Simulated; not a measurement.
# Si2Ru2Er, r2SCAN +U: a self-consistent calculation at fixed positions

Program: an electronic-structure code (development build), plane waves with its own PAW datasets. The cell matches entry 1528010 of the Crystallography Open Database, at 1.036 times its volume per atom.

## Input

Lengths are in Å, energies in eV and positions fractional. Keys for the starting density, mixing and convergence are left out.

```yaml
crystal:
  lattice:
    - [-2.0366329, 2.0366329, 4.96410299]
    - [2.0366329, -2.0366329, 4.96410299]
    - [2.0366329, 2.0366329, -4.96410299]
  atoms:
    - { symbol: Si, position: [0.378, 0.378, 0.0] }
    - { symbol: Si, position: [0.622, 0.622, 0.0] }
    - { symbol: Ru, position: [0.75, 0.25, 0.5], spin: 2.0 }
    - { symbol: Ru, position: [0.25, 0.75, 0.5], spin: 2.0 }
    - { symbol: Er, position: [0.0, 0.0, 0.0], spin: 3.0 }
kpoints:
  mp_grid: { grid: [5, 5, 6], shift: [0.0, 0.0, 0.5] }
magnetization:
  spin_polarized: true
scf:
  occupations: { method: fermi_dirac, width: 0.0104 }
hamiltonian:
  pseudopotentials: { kind: paw }
  xc: r2scan
  hubbard:
    projectors: all-electron-ortho-atomic
    sites: [{ species: Er, l: f, u_eff: 3.28 }]
basis:
  ecutwfc: 500
```

## Result

- Free energy: -25163.6039 eV per cell, -5032.7208 eV per atom (its zero depends on the PAW datasets)
- Energy extrapolated to zero smearing: -25163.6035 eV per cell
- Valence electrons: 62
- k-points at the start of the run: 45
- Spin: collinear
- Total spin moment of the cell: about 3.3 μB

Electrons near each atom are the smooth valence density's integral over a sphere (radii in Å: Si 1.40, Ru 1.40, Er 1.40). The spheres may overlap, only waves up to 11 Å⁻¹ are summed, and the values aren't ionic charges. The spin moments are the program's own, from other spheres that don't overlap.

| Atom | Electrons | Spin moment, μB |
|---|---|---|
| Si 1 | 3.98 | 0.00 |
| Si 2 | 3.98 | 0.00 |
| Ru 3 | 15.47 | 0.05 |
| Ru 4 | 15.47 | 0.05 |
| Er 5 | 19.75 | 3.06 |

Eigenvalues of the Hubbard occupation matrices (spin up; spin down):

- Er 5 4f: 1.00 1.00 1.00 1.00 1.00 1.00 1.00; 0.01 0.01 0.01 1.00 1.00 1.00 1.00

Long-wave Fourier components of the smooth valence density, as its integral over the cell times exp(-iG·r), in electrons:

| h k l | d, Å | Re | Im |
|---|---|---|---|
| 1 1 -1 | 4.964 | -8.01 | 0.00 |
| 0 1 0 | 3.768 | 13.7 | 0.00 |
| 0 1 -1 | 3.768 | 13.7 | 0.00 |
| 1 0 0 | 3.768 | 13.7 | 0.00 |
| 1 0 -1 | 3.768 | 13.7 | 0.00 |
| 0 0 1 | 2.880 | -2.79 | 0.00 |
| 1 -1 0 | 2.880 | -2.80 | 0.00 |
| 1 2 -2 | 2.568 | 13.6 | 0.00 |
| 1 2 -1 | 2.568 | 13.6 | 0.00 |
| 2 1 -2 | 2.568 | 13.6 | 0.00 |
| 2 1 -1 | 2.568 | 13.6 | 0.00 |
| 0 2 -1 | 2.491 | 28.3 | 0.00 |
| 1 1 0 | 2.491 | 28.3 | 0.00 |
| 1 1 -2 | 2.491 | 28.3 | 0.00 |

This state isn't known to be the ground state. An open f shell has many self-consistent states, and a run often ends in a higher one.
